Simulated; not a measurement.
# Au2SrSi2, PBE: a self-consistent calculation at fixed positions

Program: an electronic-structure code (development build), plane waves with its own PAW datasets. The cell is strained, with displaced atoms. It was generated, and needn't be a real material.

## Input

Lengths are in Å, energies in eV and positions fractional. Keys for the starting density, mixing and convergence are left out.

```yaml
crystal:
  lattice:
    - [-0.00139, 4.361539, 0.008227]
    - [4.392258, -0.00139, 0.016814]
    - [2.175927, 2.170529, -5.042114]
  atoms:
    - { symbol: Au, position: [0.772092, 0.229149, 0.496425] }
    - { symbol: Au, position: [0.221491, 0.769436, 0.516726] }
    - { symbol: Sr, position: [0.99968, 0.057726, 0.956322] }
    - { symbol: Si, position: [0.31921, 0.332435, 0.311593] }
    - { symbol: Si, position: [0.634503, 0.669141, 0.720785] }
kpoints:
  mp_grid: { grid: [5, 5, 4], shift: [0.5, 0.5, 0.5] }
magnetization:
  spin_polarized: false
scf:
  occupations: { method: fermi_dirac }
  lower_state_search: "off"
hamiltonian:
  pseudopotentials: { kind: paw }
  xc: pbe
basis:
  ecutwfc: 420
```

## Result

- Free energy: -31114.8884 eV per cell, -6222.9777 eV per atom (its zero depends on the PAW datasets)
- Energy extrapolated to zero smearing: -31114.8555 eV per cell
- Valence electrons: 56
- k-points at the start of the run: 50
- Spin: not polarised

Electrons near each atom are the smooth valence density's integral over a sphere (radii in Å: Au 1.40, Sr 1.40, Si 1.40). The spheres may overlap, only waves up to 11 Å⁻¹ are summed, and the values aren't ionic charges.

| Atom | Electrons |
|---|---|
| Au 1 | 18.31 |
| Au 2 | 18.27 |
| Sr 3 | 8.12 |
| Si 4 | 3.92 |
| Si 5 | 3.74 |

Long-wave Fourier components of the smooth valence density, as its integral over the cell times exp(-iG·r), in electrons:

| h k l | d, Å | Re | Im |
|---|---|---|---|
| 0 0 1 | 5.054 | -25.9 | 3.43 |
| 0 1 0 | 4.040 | 7.46 | -2.20 |
| 0 1 1 | 4.017 | -2.02 | -0.05 |
| 1 0 0 | 4.010 | 8.56 | -0.22 |
| 1 0 1 | 3.999 | 0.65 | 1.65 |
| 1 -1 0 | 3.096 | -16.3 | 1.72 |
| 1 1 1 | 3.094 | -17.0 | 0.10 |
| 0 1 -1 | 2.683 | 3.25 | -2.28 |
| 1 0 -1 | 2.671 | 0.48 | -1.01 |
| 0 1 2 | 2.664 | 10.3 | 0.05 |
| 1 0 2 | 2.662 | 5.27 | 1.93 |
| 1 1 0 | 2.648 | 23.7 | -0.98 |
| 1 -1 1 | 2.643 | 22.7 | 1.74 |
| 1 -1 -1 | 2.637 | 22.8 | 1.35 |

This state isn't known to be the ground state.
